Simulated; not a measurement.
# CaSnB2O6, PBE: a self-consistent calculation at fixed positions

Program: an electronic-structure code (development build), plane waves with its own PAW datasets. The cell is a slab in vacuum. It was generated, and needn't be a real material.

## Input

Lengths are in Å, energies in eV and positions fractional. Keys for the starting density, mixing and convergence are left out.

```yaml
crystal:
  lattice:
    - [5.051444, 0.0, 0.0]
    - [-0.457577, 8.033608, 0.0]
    - [0.0, 0.0, 14.610837]
  atoms:
    - { symbol: Ca, position: [0.272613, 0.819441, 0.101194] }
    - { symbol: Sn, position: [0.222017, 0.301824, 0.095226] }
    - { symbol: B, position: [0.763104, 0.538057, 0.077114] }
    - { symbol: B, position: [0.747802, 0.076208, 0.095128] }
    - { symbol: O, position: [0.553608, 0.439041, 0.15913] }
    - { symbol: O, position: [0.04036, 0.525433, 0.094809] }
    - { symbol: O, position: [0.623882, 0.659372, 0.023042] }
    - { symbol: O, position: [0.922359, 0.170108, 0.051199] }
    - { symbol: O, position: [0.475245, 0.078235, 0.103422] }
    - { symbol: O, position: [0.847645, 0.96245, 0.158528] }
kpoints:
  mp_grid: { grid: [4, 3, 1], shift: [0.5, 0.0, 0.0] }
magnetization:
  spin_polarized: false
scf:
  occupations: { method: fermi_dirac }
  lower_state_search: "off"
hamiltonian:
  pseudopotentials: { kind: paw }
  xc: pbe
basis:
  ecutwfc: 420
```

## Result

- Free energy: -11559.3652 eV per cell, -1155.9365 eV per atom (its zero depends on the PAW datasets)
- Energy extrapolated to zero smearing: -11559.3550 eV per cell
- Valence electrons: 66
- k-points at the start of the run: 6
- Spin: not polarised

Electrons near each atom are the smooth valence density's integral over a sphere (radii in Å: Ca 1.40, Sn 1.40, B 1.15, O 0.95). The spheres may overlap, only waves up to 11 Å⁻¹ are summed, and the values aren't ionic charges.

| Atom | Electrons |
|---|---|
| Ca 1 | 8.30 |
| Sn 2 | 12.32 |
| B 3 | 3.79 |
| B 4 | 5.50 |
| O 5 | 5.51 |
| O 6 | 5.78 |
| O 7 | 5.66 |
| O 8 | 5.97 |
| O 9 | 5.81 |
| O 10 | 5.72 |

Long-wave Fourier components of the smooth valence density, as its integral over the cell times exp(-iG·r), in electrons:

| h k l | d, Å | Re | Im |
|---|---|---|---|
| 0 0 1 | 14.611 | 51.4 | -36.0 |
| 0 1 0 | 8.034 | -1.17 | -7.15 |
| 0 0 2 | 7.305 | 18.3 | -50.6 |
| 0 1 1 | 7.040 | -6.59 | -6.08 |
| 0 1 -1 | 7.040 | 3.39 | -4.69 |
| 0 1 2 | 5.405 | -10.1 | -1.82 |
| 0 1 -2 | 5.405 | 5.15 | -0.56 |
| 1 0 0 | 5.043 | -0.38 | -3.12 |
| 0 0 3 | 4.870 | -11.1 | -40.3 |
| 1 0 1 | 4.767 | -2.26 | -2.56 |
| 1 0 -1 | 4.767 | 3.14 | -3.77 |
| 1 -1 0 | 4.385 | 5.60 | 6.57 |
| 1 -1 1 | 4.200 | 5.14 | 3.53 |
| 1 -1 -1 | 4.200 | 1.61 | 8.96 |

This state isn't known to be the ground state.
